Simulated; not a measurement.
# Mg2V4O8, PBE +U: a self-consistent calculation at fixed positions

Program: an electronic-structure code (development build), plane waves with its own PAW datasets. The cell matches entry 9009793 of the Crystallography Open Database, at 1.001 times its volume per atom.

## Input

Lengths are in Å, energies in eV and positions fractional. Keys for the starting density, mixing and convergence are left out.

```yaml
crystal:
  lattice:
    - [0.0, 4.19847424, 4.19847424]
    - [4.19847424, 0.0, 4.19847424]
    - [4.19847424, 4.19847424, 0.0]
  atoms:
    - { symbol: Mg, position: [0.0, 0.0, 0.0] }
    - { symbol: Mg, position: [0.25, 0.25, 0.25] }
    - { symbol: V, position: [0.625, 0.625, 0.625], spin: 2.0 }
    - { symbol: V, position: [0.125, 0.625, 0.625], spin: 2.0 }
    - { symbol: V, position: [0.625, 0.625, 0.125], spin: -2.0 }
    - { symbol: V, position: [0.625, 0.125, 0.625], spin: -2.0 }
    - { symbol: O, position: [0.389, 0.389, 0.389] }
    - { symbol: O, position: [0.417, 0.861, 0.861] }
    - { symbol: O, position: [0.389, 0.389, 0.833] }
    - { symbol: O, position: [0.861, 0.417, 0.861] }
    - { symbol: O, position: [0.833, 0.389, 0.389] }
    - { symbol: O, position: [0.861, 0.861, 0.861] }
    - { symbol: O, position: [0.389, 0.833, 0.389] }
    - { symbol: O, position: [0.861, 0.861, 0.417] }
kpoints:
  mp_grid: { grid: [4, 4, 4], shift: [0.0, 0.0, 0.0] }
magnetization:
  spin_polarized: true
scf:
  occupations: { method: gaussian, width: 0.0128 }
hamiltonian:
  pseudopotentials: { kind: paw }
  xc: pbe
  hubbard:
    projectors: all-electron-ortho-atomic
    sites: [{ species: V, l: d, u_eff: 4.45 }]
basis:
  ecutwfc: 420
```

## Result

- Free energy: -20038.9825 eV per cell, -1431.3559 eV per atom (its zero depends on the PAW datasets)
- Energy extrapolated to zero smearing: -20038.9825 eV per cell
- Valence electrons: 120
- k-points at the start of the run: 36 (the crystal's symmetry wasn't imposed)
- Spin: collinear
- Total spin moment of the cell: about 0.0 μB

Electrons near each atom are the smooth valence density's integral over a sphere (radii in Å: Mg 1.40, V 1.40, O 0.95). The spheres may overlap, only waves up to 11 Å⁻¹ are summed, and the values aren't ionic charges. The spin moments are the program's own, from other spheres that don't overlap.

| Atom | Electrons | Spin moment, μB |
|---|---|---|
| Mg 1 | 9.56 | 0.00 |
| Mg 2 | 9.56 | 0.00 |
| V 3 | 13.00 | 1.51 |
| V 4 | 13.01 | 1.52 |
| V 5 | 13.00 | -1.51 |
| V 6 | 13.01 | -1.52 |
| O 7 | 5.83 | 0.01 |
| O 8 | 5.83 | -0.01 |
| O 9 | 5.83 | -0.01 |
| O 10 | 5.83 | 0.01 |
| O 11 | 5.83 | -0.01 |
| O 12 | 5.83 | 0.01 |
| O 13 | 5.83 | 0.01 |
| O 14 | 5.83 | -0.01 |

Long-wave Fourier components of the smooth valence density, as its integral over the cell times exp(-iG·r), in electrons:

| h k l | d, Å | Re | Im |
|---|---|---|---|
| 0 0 1 | 4.848 | -10.6 | 10.6 |
| 0 1 0 | 4.848 | -10.6 | 10.6 |
| 1 0 0 | 4.848 | -10.6 | 10.6 |
| 1 1 1 | 4.848 | -10.6 | -10.6 |
| 1 1 0 | 4.199 | 0.00 | -0.03 |
| 0 1 -1 | 2.969 | 15.4 | 0.00 |
| 1 0 -1 | 2.969 | 15.2 | 0.00 |
| 1 1 2 | 2.969 | 15.3 | 0.00 |
| 1 2 1 | 2.969 | 15.2 | 0.00 |
| 1 -1 0 | 2.969 | 15.2 | 0.00 |
| 2 1 1 | 2.969 | 15.4 | 0.00 |
| 0 1 2 | 2.532 | 15.7 | 15.7 |
| 0 2 1 | 2.532 | 15.9 | 15.9 |
| 1 0 2 | 2.532 | 15.8 | 15.8 |

This state isn't known to be the ground state.
